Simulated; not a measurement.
# LiSi3Pd, a composed functional: a self-consistent calculation at fixed positions

Program: an electronic-structure code (development build), plane waves with its own PAW datasets. The cell is strained, with displaced atoms. It was generated, and needn't be a real material.

## Input

Lengths are in Å, energies in eV and positions fractional. Keys for the starting density, mixing and convergence are left out.

```yaml
crystal:
  lattice:
    - [-0.000909, 4.049338, 0.007839]
    - [4.096283, -0.000909, 0.014861]
    - [2.028795, 2.014249, -5.138657]
  atoms:
    - { symbol: Li, position: [0.594039, 0.612983, 0.746452], spin: 0.0 }
    - { symbol: Si, position: [0.744043, 0.267294, 0.486417], spin: 0.0 }
    - { symbol: Si, position: [0.305159, 0.784343, 0.499092], spin: 0.0 }
    - { symbol: Pd, position: [0.013234, 0.001166, 0.997063], spin: 1.0 }
    - { symbol: Si, position: [0.391939, 0.380956, 0.198247], spin: 0.0 }
kpoints:
  mp_grid: { grid: [3, 3, 2], shift: [0, 0, 0] }
magnetization:
  spin_polarized: true
scf:
  occupations: { method: fermi_dirac }
  lower_state_search: full
hamiltonian:
  pseudopotentials: { kind: paw }
  xc: { exchange: pbe, correlation: pbe, exx: { coeff: 0.204 } }
basis:
  ecutwfc: 420
```

## Result

The hybrid ran on the mesh above. Its free energy and density were then corrected to a 5×5×4 mesh, by adding the change that a PBE run showed between the two meshes.

- Free energy: -9085.5212 eV per cell, -1817.1042 eV per atom (its zero depends on the PAW datasets)
- Valence electrons: 33
- Spin: collinear
- Total spin moment of the cell: about 0.6 μB

Electrons near each atom are the smooth valence density's integral over a sphere (radii in Å: Li 1.40, Si 1.40, Pd 1.40). The spheres may overlap, only waves up to 11 Å⁻¹ are summed, and the values aren't ionic charges. The spin moments are the program's own, from other spheres that don't overlap.

| Atom | Electrons | Spin moment, μB |
|---|---|---|
| Li 1 | 3.41 | 0.01 |
| Si 2 | 3.19 | 0.03 |
| Si 3 | 3.21 | 0.03 |
| Pd 4 | 17.00 | 0.21 |
| Si 5 | 3.27 | 0.08 |

Long-wave Fourier components of the smooth valence density, as its integral over the cell times exp(-iG·r), in electrons:

| h k l | d, Å | Re | Im |
|---|---|---|---|
| 0 0 1 | 5.150 | 11.1 | 0.09 |
| 0 1 0 | 3.816 | 10.9 | 0.07 |
| 0 1 1 | 3.797 | 10.4 | -0.67 |
| 1 0 0 | 3.773 | 9.69 | -0.95 |
| 1 0 1 | 3.764 | 11.7 | -1.88 |
| 1 -1 0 | 2.880 | 12.2 | -0.72 |
| 1 1 1 | 2.879 | 12.3 | 0.39 |
| 0 1 -1 | 2.641 | 11.9 | 0.50 |
| 1 0 -1 | 2.624 | 11.8 | -0.20 |
| 0 1 2 | 2.622 | 12.1 | -0.14 |
| 1 0 2 | 2.614 | 11.6 | -0.72 |
| 0 0 2 | 2.575 | 9.21 | 0.13 |
| 1 1 0 | 2.522 | 11.4 | -2.36 |
| 1 -1 1 | 2.517 | 10.7 | 0.64 |

This state isn't known to be the ground state.
